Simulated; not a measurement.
# ClLuO4Bi2, r2SCAN: a self-consistent calculation at fixed positions

Program: an electronic-structure code (development build), plane waves with its own PAW datasets. The cell is disordered. It was generated, and needn't be a real material.

## Input

Lengths are in Å, energies in eV and positions fractional. Keys for the starting density, mixing and convergence are left out.

```yaml
crystal:
  lattice:
    - [5.230744, -0.208601, 0.226535]
    - [-0.451402, 5.18257, 0.996958]
    - [0.464062, -0.432836, 4.864574]
  atoms:
    - { symbol: Cl, position: [0.087108, 0.863441, 0.615482] }
    - { symbol: Lu, position: [0.57228, 0.583224, 0.576495] }
    - { symbol: O, position: [0.799038, 0.426909, 0.102247] }
    - { symbol: O, position: [0.43261, 0.089332, 0.399496] }
    - { symbol: O, position: [0.972194, 0.308564, 0.456261] }
    - { symbol: O, position: [0.437753, 0.342676, 0.098237] }
    - { symbol: Bi, position: [0.194909, 0.710121, 0.117138] }
    - { symbol: Bi, position: [0.737426, 0.981142, 0.015422] }
kpoints:
  mp_grid: { grid: [4, 4, 4], shift: [0.5, 0.5, 0.0] }
magnetization:
  spin_polarized: false
scf:
  occupations: { method: cold, width: 0.1162 }
  lower_state_search: "off"
hamiltonian:
  pseudopotentials: { kind: paw }
  xc: r2scan
basis:
  ecutwfc: 500
```

## Result

- Free energy: -42912.3575 eV per cell, -5364.0447 eV per atom (its zero depends on the PAW datasets)
- Energy extrapolated to zero smearing: -42912.3573 eV per cell
- Valence electrons: 86
- k-points at the start of the run: 32
- Spin: not polarised

Electrons near each atom are the smooth valence density's integral over a sphere (radii in Å: Cl 1.28, Lu 1.40, O 0.95, Bi 1.40). The spheres may overlap, only waves up to 11 Å⁻¹ are summed, and the values aren't ionic charges.

| Atom | Electrons |
|---|---|
| Cl 1 | 6.37 |
| Lu 2 | 22.57 |
| O 3 | 5.44 |
| O 4 | 5.47 |
| O 5 | 5.39 |
| O 6 | 5.43 |
| Bi 7 | 12.80 |
| Bi 8 | 12.76 |

Long-wave Fourier components of the smooth valence density, as its integral over the cell times exp(-iG·r), in electrons:

| h k l | d, Å | Re | Im |
|---|---|---|---|
| 0 1 0 | 5.229 | -11.4 | 12.4 |
| 1 0 0 | 5.143 | -14.3 | 9.00 |
| 0 0 1 | 4.827 | -3.91 | -6.43 |
| 1 -1 0 | 3.933 | 5.88 | -0.52 |
| 1 0 1 | 3.824 | 3.63 | -4.30 |
| 0 1 1 | 3.760 | 5.90 | -4.12 |
| 1 1 0 | 3.448 | 15.6 | -4.33 |
| 0 1 -1 | 3.366 | 18.6 | 1.49 |
| 1 0 -1 | 3.278 | 16.0 | 4.07 |
| 1 -1 1 | 3.101 | -19.0 | 19.3 |
| 1 1 1 | 3.072 | 6.58 | 31.2 |
| 1 -1 -1 | 2.999 | -13.7 | -11.6 |
| 0 2 0 | 2.615 | 7.62 | -6.53 |
| 1 1 -1 | 2.599 | -9.59 | 19.6 |

This state isn't known to be the ground state.
